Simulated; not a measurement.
# Mg2F2O8, PBE: a self-consistent calculation at fixed positions

Program: an electronic-structure code (development build), plane waves with its own PAW datasets. The cell is a known structure type with other elements put in, at an estimated volume. It was generated, and needn't be a real material.

## Input

Lengths are in Å, energies in eV and positions fractional. Keys for the starting density, mixing and convergence are left out.

```yaml
crystal:
  lattice:
    - [4.623588, 0.0, 0.0]
    - [0.0, 5.595368, 0.0]
    - [-0.070525, 0.0, 4.868236]
  atoms:
    - { symbol: Mg, position: [0.5, 0.6742, 0.25] }
    - { symbol: Mg, position: [0.5, 0.3258, 0.75] }
    - { symbol: F, position: [0.0, 0.1819, 0.25] }
    - { symbol: F, position: [0.0, 0.8181, 0.75] }
    - { symbol: O, position: [0.216, 0.107, 0.937] }
    - { symbol: O, position: [0.784, 0.107, 0.563] }
    - { symbol: O, position: [0.784, 0.893, 0.063] }
    - { symbol: O, position: [0.216, 0.893, 0.437] }
    - { symbol: O, position: [0.256, 0.3766, 0.397] }
    - { symbol: O, position: [0.744, 0.3766, 0.103] }
    - { symbol: O, position: [0.744, 0.6234, 0.603] }
    - { symbol: O, position: [0.256, 0.6234, 0.897] }
kpoints:
  mp_grid: { grid: [4, 3, 4], shift: [0.5, 0.5, 0.0] }
magnetization:
  spin_polarized: false
scf:
  occupations: { method: cold, width: 0.2235 }
  lower_state_search: "off"
hamiltonian:
  pseudopotentials: { kind: paw }
  xc: pbe
basis:
  ecutwfc: 420
```

## Result

- Free energy: -9967.9458 eV per cell, -830.6622 eV per atom (its zero depends on the PAW datasets)
- Energy extrapolated to zero smearing: -9967.9465 eV per cell
- Valence electrons: 82
- k-points at the start of the run: 16
- Spin: not polarised

Electrons near each atom are the smooth valence density's integral over a sphere (radii in Å: Mg 1.40, F 0.96, O 0.95). The spheres may overlap, only waves up to 11 Å⁻¹ are summed, and the values aren't ionic charges.

| Atom | Electrons |
|---|---|
| Mg 1 | 9.65 |
| Mg 2 | 9.65 |
| F 3 | 6.40 |
| F 4 | 6.40 |
| O 5 | 5.27 |
| O 6 | 5.27 |
| O 7 | 5.27 |
| O 8 | 5.27 |
| O 9 | 5.36 |
| O 10 | 5.36 |
| O 11 | 5.36 |
| O 12 | 5.36 |

Long-wave Fourier components of the smooth valence density, as its integral over the cell times exp(-iG·r), in electrons:

| h k l | d, Å | Re | Im |
|---|---|---|---|
| 0 1 0 | 5.595 | -1.28 | 0.00 |
| 1 0 0 | 4.623 | -0.72 | 0.00 |
| 1 1 0 | 3.564 | 15.1 | 0.00 |
| 1 -1 0 | 3.564 | 15.1 | 0.00 |
| 1 1 -1 | 2.891 | 20.3 | 0.00 |
| 1 -1 -1 | 2.891 | -20.3 | 0.00 |
| 1 1 1 | 2.861 | -20.1 | 0.00 |
| 1 -1 1 | 2.861 | 20.1 | 0.00 |
| 0 2 0 | 2.798 | -10.3 | 0.00 |
| 0 0 2 | 2.434 | -7.64 | 0.00 |
| 0 2 1 | 2.426 | -3.11 | 0.00 |
| 0 2 -1 | 2.426 | 3.11 | 0.00 |
| 1 2 0 | 2.393 | 2.57 | 0.00 |
| 1 -2 0 | 2.393 | 2.57 | 0.00 |

This state isn't known to be the ground state.
